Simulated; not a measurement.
# SmO6Ba2Re, PBE: a self-consistent calculation at fixed positions

Program: an electronic-structure code (development build), plane waves with its own PAW datasets. The cell is strained, with displaced atoms. It was generated, and needn't be a real material.

## Input

Lengths are in Å, energies in eV and positions fractional. Keys for the starting density, mixing and convergence are left out.

```yaml
crystal:
  lattice:
    - [0.005369, 4.352662, 4.313025]
    - [4.303747, 0.050403, 4.267991]
    - [4.338205, 4.342086, 0.015945]
  atoms:
    - { symbol: Sm, position: [0.512551, 0.484135, 0.507948] }
    - { symbol: O, position: [0.709009, 0.245058, 0.262547] }
    - { symbol: O, position: [0.161906, 0.779427, 0.32223] }
    - { symbol: O, position: [0.241769, 0.760452, 0.762996] }
    - { symbol: O, position: [0.755261, 0.202915, 0.781415] }
    - { symbol: O, position: [0.276579, 0.23107, 0.744842] }
    - { symbol: O, position: [0.736183, 0.738188, 0.260999] }
    - { symbol: Ba, position: [0.289817, 0.245205, 0.237713] }
    - { symbol: Ba, position: [0.751453, 0.70722, 0.820079] }
    - { symbol: Re, position: [0.957175, 0.009978, 0.012354] }
kpoints:
  mp_grid: { grid: [4, 4, 4], shift: [0.0, 0.0, 0.0] }
magnetization:
  spin_polarized: false
scf:
  occupations: { method: fermi_dirac }
  lower_state_search: "off"
hamiltonian:
  pseudopotentials: { kind: paw }
  xc: pbe
basis:
  ecutwfc: 420
```

## Result

- Free energy: -34420.1309 eV per cell, -3442.0131 eV per atom (its zero depends on the PAW datasets)
- Energy extrapolated to zero smearing: -34419.7772 eV per cell
- Valence electrons: 87
- k-points at the start of the run: 36
- Spin: not polarised

Electrons near each atom are the smooth valence density's integral over a sphere (radii in Å: Sm 1.40, O 0.95, Ba 1.40, Re 1.40). The spheres may overlap, only waves up to 11 Å⁻¹ are summed, and the values aren't ionic charges.

| Atom | Electrons |
|---|---|
| Sm 1 | 14.22 |
| O 2 | 5.68 |
| O 3 | 5.55 |
| O 4 | 5.58 |
| O 5 | 5.73 |
| O 6 | 5.59 |
| O 7 | 5.68 |
| Ba 8 | 7.36 |
| Ba 9 | 7.37 |
| Re 10 | 13.64 |

Long-wave Fourier components of the smooth valence density, as its integral over the cell times exp(-iG·r), in electrons:

| h k l | d, Å | Re | Im |
|---|---|---|---|
| 1 1 1 | 5.001 | -0.82 | 1.85 |
| 1 0 0 | 4.993 | -2.07 | 4.79 |
| 0 0 1 | 4.977 | 0.58 | -0.44 |
| 0 1 0 | 4.924 | 1.21 | -1.91 |
| 1 0 1 | 4.322 | 21.9 | 4.88 |
| 0 1 1 | 4.318 | 20.4 | -1.39 |
| 1 1 0 | 4.282 | 20.9 | 6.38 |
| 1 1 2 | 3.069 | 15.2 | 0.77 |
| 2 1 1 | 3.064 | 14.2 | -0.16 |
| 1 0 -1 | 3.051 | 12.2 | 5.58 |
| 1 -1 0 | 3.041 | 15.3 | -5.28 |
| 1 2 1 | 3.030 | 14.5 | -0.13 |
| 0 1 -1 | 3.020 | 14.5 | -0.33 |
| 2 1 2 | 2.619 | 0.20 | 3.43 |

This state isn't known to be the ground state.
